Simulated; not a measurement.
# Ho4Ni4Ga4, r2SCAN +U: a self-consistent calculation at fixed positions

Program: an electronic-structure code (development build), plane waves with its own PAW datasets. The cell matches entry 1523099 of the Crystallography Open Database, at 1.047 times its volume per atom.

## Input

Lengths are in Å, energies in eV and positions fractional. Keys for the starting density, mixing and convergence are left out.

```yaml
crystal:
  lattice:
    - [6.915917, 0.0, 0.0]
    - [0.0, 4.340852, 0.0]
    - [0.0, 0.0, 7.430727]
  atoms:
    - { symbol: Ho, position: [0.023, 0.25, 0.195] }
    - { symbol: Ho, position: [0.477, 0.75, 0.695] }
    - { symbol: Ho, position: [0.523, 0.25, 0.305] }
    - { symbol: Ho, position: [0.977, 0.75, 0.805] }
    - { symbol: Ni, position: [0.798, 0.25, 0.589] }
    - { symbol: Ni, position: [0.702, 0.75, 0.089] }
    - { symbol: Ni, position: [0.298, 0.25, 0.911] }
    - { symbol: Ni, position: [0.202, 0.75, 0.411] }
    - { symbol: Ga, position: [0.19, 0.25, 0.573] }
    - { symbol: Ga, position: [0.31, 0.75, 0.073] }
    - { symbol: Ga, position: [0.69, 0.25, 0.927] }
    - { symbol: Ga, position: [0.81, 0.75, 0.427] }
kpoints:
  mp_grid: { grid: [3, 4, 3], shift: [0.5, 0.0, 0.0] }
magnetization:
  spin_polarized: false
scf:
  occupations: { method: fermi_dirac }
hamiltonian:
  pseudopotentials: { kind: paw }
  xc: r2scan
  hubbard:
    projectors: all-electron-ortho-atomic
    sites: [{ species: Ho, l: f, u_eff: 5.41 }]
basis:
  ecutwfc: 500
```

## Result

- Free energy: -83855.0557 eV per cell, -6987.9213 eV per atom (its zero depends on the PAW datasets)
- Energy extrapolated to zero smearing: -83854.8219 eV per cell
- Valence electrons: 208
- k-points at the start of the run: 19 (the crystal's symmetry wasn't imposed)
- Spin: not polarised

Electrons near each atom are the smooth valence density's integral over a sphere (radii in Å: Ho 1.40, Ni 1.38, Ga 1.40). The spheres may overlap, only waves up to 11 Å⁻¹ are summed, and the values aren't ionic charges.

| Atom | Electrons |
|---|---|
| Ho 1 | 18.84 |
| Ho 2 | 18.84 |
| Ho 3 | 18.84 |
| Ho 4 | 18.84 |
| Ni 5 | 17.68 |
| Ni 6 | 17.68 |
| Ni 7 | 17.68 |
| Ni 8 | 17.68 |
| Ga 9 | 12.23 |
| Ga 10 | 12.23 |
| Ga 11 | 12.23 |
| Ga 12 | 12.23 |

Eigenvalues of the Hubbard occupation matrices (for one spin):

- Ho 1 4f: 0.01 0.12 1.00 1.00 1.00 1.00 1.00
- Ho 2 4f: 0.01 0.12 1.00 1.00 1.00 1.00 1.00
- Ho 3 4f: 0.01 0.12 1.00 1.00 1.00 1.00 1.00
- Ho 4 4f: 0.01 0.12 1.00 1.00 1.00 1.00 1.00

Long-wave Fourier components of the smooth valence density, as its integral over the cell times exp(-iG·r), in electrons:

| h k l | d, Å | Re | Im |
|---|---|---|---|
| 1 0 1 | 5.062 | -7.84 | 0.00 |
| 1 0 -1 | 5.062 | -7.84 | 0.00 |
| 0 1 1 | 3.748 | -8.06 | 0.00 |
| 0 1 -1 | 3.748 | 8.06 | 0.00 |
| 0 0 2 | 3.715 | 3.56 | 0.00 |
| 2 0 0 | 3.458 | -20.4 | 0.00 |
| 1 1 1 | 3.295 | -17.0 | 0.00 |
| 1 1 -1 | 3.295 | -17.0 | 0.00 |
| 1 -1 1 | 3.295 | 17.0 | 0.00 |
| 1 -1 -1 | 3.295 | 17.0 | 0.00 |
| 1 0 2 | 3.273 | 15.5 | 0.00 |
| 1 0 -2 | 3.273 | -15.5 | 0.00 |
| 2 0 1 | 3.135 | -20.3 | 0.00 |
| 2 0 -1 | 3.135 | 20.3 | 0.00 |

This state isn't known to be the ground state.
